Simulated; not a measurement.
# CoZrGe6, a composed functional: a self-consistent calculation at fixed positions

Program: an electronic-structure code (development build), plane waves with its own PAW datasets. The cell is a known structure type with other elements put in, at an estimated volume. It was generated, and needn't be a real material.

## Input

Lengths are in Å, energies in eV and positions fractional. Keys for the starting density, mixing and convergence are left out.

```yaml
crystal:
  lattice:
    - [6.162597, 0.0, 0.0]
    - [-3.081299, 5.336972, 0.0]
    - [-3.081299, 1.778991, 5.254634]
  atoms:
    - { symbol: Co, position: [0.0, 0.0, 0.0] }
    - { symbol: Zr, position: [0.5, 0.5, 0.5] }
    - { symbol: Ge, position: [0.168, 0.249, 0.252] }
    - { symbol: Ge, position: [0.751, 0.667, 0.252] }
    - { symbol: Ge, position: [0.333, 0.832, 0.252] }
    - { symbol: Ge, position: [0.832, 0.751, 0.748] }
    - { symbol: Ge, position: [0.249, 0.333, 0.748] }
    - { symbol: Ge, position: [0.667, 0.168, 0.748] }
kpoints:
  mp_grid: { grid: [2, 2, 2], shift: [0, 0, 0] }
magnetization:
  spin_polarized: false
scf:
  occupations: { method: gaussian, width: 0.1597 }
hamiltonian:
  pseudopotentials: { kind: paw }
  xc: { exchange: pbe, correlation: pbe, exx: { coeff: 0.225 } }
basis:
  ecutwfc: 420
```

## Result

The hybrid ran on the mesh above. Its free energy and density were then corrected to a 4×4×4 mesh, by adding the change that a PBE run showed between the two meshes.

- Free energy: -35076.5757 eV per cell, -4384.5720 eV per atom (its zero depends on the PAW datasets)
- Valence electrons: 113
- k-points at the start of the run: 4
- Spin: not polarised

Electrons near each atom are the smooth valence density's integral over a sphere (radii in Å: Co 1.39, Zr 1.40, Ge 1.40). The spheres may overlap, only waves up to 11 Å⁻¹ are summed, and the values aren't ionic charges.

| Atom | Electrons |
|---|---|
| Co 1 | 17.59 |
| Zr 2 | 11.56 |
| Ge 3 | 13.04 |
| Ge 4 | 13.04 |
| Ge 5 | 13.04 |
| Ge 6 | 13.04 |
| Ge 7 | 13.04 |
| Ge 8 | 13.04 |

Long-wave Fourier components of the smooth valence density, as its integral over the cell times exp(-iG·r), in electrons:

| h k l | d, Å | Re | Im |
|---|---|---|---|
| 0 0 1 | 5.255 | 4.93 | 0.00 |
| 0 1 0 | 5.055 | 5.95 | 0.00 |
| 1 -1 -1 | 5.055 | 5.95 | 0.00 |
| 1 0 0 | 5.055 | 5.95 | 0.00 |
| 0 1 1 | 4.419 | 40.5 | 0.00 |
| 1 0 -1 | 4.419 | 40.5 | 0.00 |
| 1 -1 0 | 4.419 | 40.5 | 0.00 |
| 0 1 -1 | 3.170 | 5.03 | 0.00 |
| 1 0 1 | 3.170 | 5.03 | 0.00 |
| 1 -1 -2 | 3.170 | 5.03 | 0.00 |
| 1 1 0 | 3.081 | -4.72 | 0.00 |
| 1 -2 -1 | 3.081 | -4.72 | 0.00 |
| 2 -1 -1 | 3.081 | -4.72 | 0.00 |
| 0 1 2 | 2.715 | 6.49 | 0.00 |

This state isn't known to be the ground state.
